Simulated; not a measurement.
# S2RuSc, PBE: a self-consistent calculation at fixed positions

Program: an electronic-structure code (development build), plane waves with its own PAW datasets. The cell is a known structure type with other elements put in, then strained and with its atoms displaced. It was generated, and needn't be a real material.

## Input

Lengths are in Å, energies in eV and positions fractional. Keys for the starting density, mixing and convergence are left out.

```yaml
crystal:
  lattice:
    - [1.912642, 3.362444, 0.024923]
    - [-1.917298, 3.365132, 0.053005]
    - [-0.045868, 0.07349, 6.215025]
  atoms:
    - { symbol: S, position: [0.367578, 0.3211, 0.784334] }
    - { symbol: S, position: [0.68758, 0.627439, 0.241933] }
    - { symbol: Ru, position: [0.360016, 0.350177, 0.409929] }
    - { symbol: Sc, position: [0.996916, 0.011414, 0.996804] }
kpoints:
  mp_grid: { grid: [5, 5, 3], shift: [0.5, 0.0, 0.5] }
magnetization:
  spin_polarized: false
scf:
  occupations: { method: fermi_dirac }
  lower_state_search: "off"
hamiltonian:
  pseudopotentials: { kind: paw }
  xc: pbe
basis:
  ecutwfc: 420
```

## Result

- Free energy: -9821.9915 eV per cell, -2455.4979 eV per atom (its zero depends on the PAW datasets)
- Energy extrapolated to zero smearing: -9821.9354 eV per cell
- Valence electrons: 39
- k-points at the start of the run: 38
- Spin: not polarised

Electrons near each atom are the smooth valence density's integral over a sphere (radii in Å: S 1.32, Ru 1.40, Sc 1.40). The spheres may overlap, only waves up to 11 Å⁻¹ are summed, and the values aren't ionic charges.

| Atom | Electrons |
|---|---|
| S 1 | 5.49 |
| S 2 | 5.54 |
| Ru 3 | 15.06 |
| Sc 4 | 9.55 |

Long-wave Fourier components of the smooth valence density, as its integral over the cell times exp(-iG·r), in electrons:

| h k l | d, Å | Re | Im |
|---|---|---|---|
| 0 0 1 | 6.213 | -1.23 | -7.38 |
| 1 1 0 | 3.363 | 1.84 | 10.0 |
| 0 1 0 | 3.330 | -2.87 | -9.58 |
| 1 0 0 | 3.326 | -3.16 | -7.40 |
| 0 0 2 | 3.107 | 5.39 | 10.2 |
| 1 1 1 | 2.987 | 8.25 | -6.34 |
| 0 1 1 | 2.965 | 10.5 | 9.39 |
| 1 0 -1 | 2.934 | 10.6 | 3.33 |
| 1 0 1 | 2.931 | 11.0 | 8.58 |
| 1 1 -1 | 2.929 | 7.43 | -9.03 |
| 0 1 -1 | 2.905 | 10.5 | 1.72 |
| 1 1 2 | 2.309 | -1.94 | 1.21 |
| 0 1 2 | 2.300 | 10.5 | -6.36 |
| 1 0 -2 | 2.272 | -1.31 | 1.73 |

This state isn't known to be the ground state.
